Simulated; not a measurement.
# Mg3Au3Gd3, PBE: a self-consistent calculation at fixed positions

Program: an electronic-structure code (development build), plane waves with its own PAW datasets. The cell is strained, with displaced atoms. It was generated, and needn't be a real material.

## Input

Lengths are in Å, energies in eV and positions fractional. Keys for the starting density, mixing and convergence are left out.

```yaml
crystal:
  lattice:
    - [3.788785, 6.57196, -0.013074]
    - [-3.752797, 6.551182, 0.014818]
    - [-0.015221, 0.00055, 4.131146]
  atoms:
    - { symbol: Mg, position: [0.802025, 0.227021, 0.531931] }
    - { symbol: Mg, position: [0.236301, 0.040729, 0.479492] }
    - { symbol: Mg, position: [0.01892, 0.721557, 0.501306] }
    - { symbol: Au, position: [0.012234, 0.009344, 0.068278] }
    - { symbol: Au, position: [0.379475, 0.287422, 0.447928] }
    - { symbol: Au, position: [0.626146, 0.705831, 0.547793] }
    - { symbol: Gd, position: [0.390621, 0.581626, 0.947362] }
    - { symbol: Gd, position: [0.550165, 0.035212, 9.3e-05] }
    - { symbol: Gd, position: [0.923831, 0.426027, 0.014142] }
kpoints:
  mp_grid: { grid: [3, 3, 4], shift: [0.0, 0.5, 0.5] }
magnetization:
  spin_polarized: false
scf:
  occupations: { method: fermi_dirac }
  lower_state_search: "off"
hamiltonian:
  pseudopotentials: { kind: paw }
  xc: pbe
basis:
  ecutwfc: 420
```

## Result

- Free energy: -73198.8480 eV per cell, -8133.2053 eV per atom (its zero depends on the PAW datasets)
- Energy extrapolated to zero smearing: -73197.5627 eV per cell
- Valence electrons: 141
- k-points at the start of the run: 18
- Spin: not polarised

Electrons near each atom are the smooth valence density's integral over a sphere (radii in Å: Mg 1.40, Au 1.40, Gd 1.40). The spheres may overlap, only waves up to 11 Å⁻¹ are summed, and the values aren't ionic charges.

| Atom | Electrons |
|---|---|
| Mg 1 | 9.20 |
| Mg 2 | 9.26 |
| Mg 3 | 8.94 |
| Au 4 | 18.02 |
| Au 5 | 18.07 |
| Au 6 | 17.94 |
| Gd 7 | 15.87 |
| Gd 8 | 16.04 |
| Gd 9 | 15.93 |

Long-wave Fourier components of the smooth valence density, as its integral over the cell times exp(-iG·r), in electrons:

| h k l | d, Å | Re | Im |
|---|---|---|---|
| 1 1 0 | 6.561 | -0.41 | -5.91 |
| 1 0 0 | 6.554 | -7.80 | -0.25 |
| 0 1 0 | 6.523 | 4.49 | -6.35 |
| 0 0 1 | 4.131 | 0.13 | -2.74 |
| 2 1 0 | 3.793 | 35.1 | -19.3 |
| 1 2 0 | 3.775 | 10.5 | 6.16 |
| 1 -1 0 | 3.771 | 10.6 | 0.12 |
| 1 0 -1 | 3.505 | 15.6 | 10.7 |
| 0 1 1 | 3.500 | -6.80 | -10.0 |
| 1 1 1 | 3.496 | 16.8 | -1.04 |
| 1 1 -1 | 3.495 | 8.62 | -2.55 |
| 1 0 1 | 3.485 | 4.30 | -6.60 |
| 0 1 -1 | 3.480 | 12.0 | 7.51 |
| 2 2 0 | 3.281 | 4.43 | 0.11 |

This state isn't known to be the ground state.
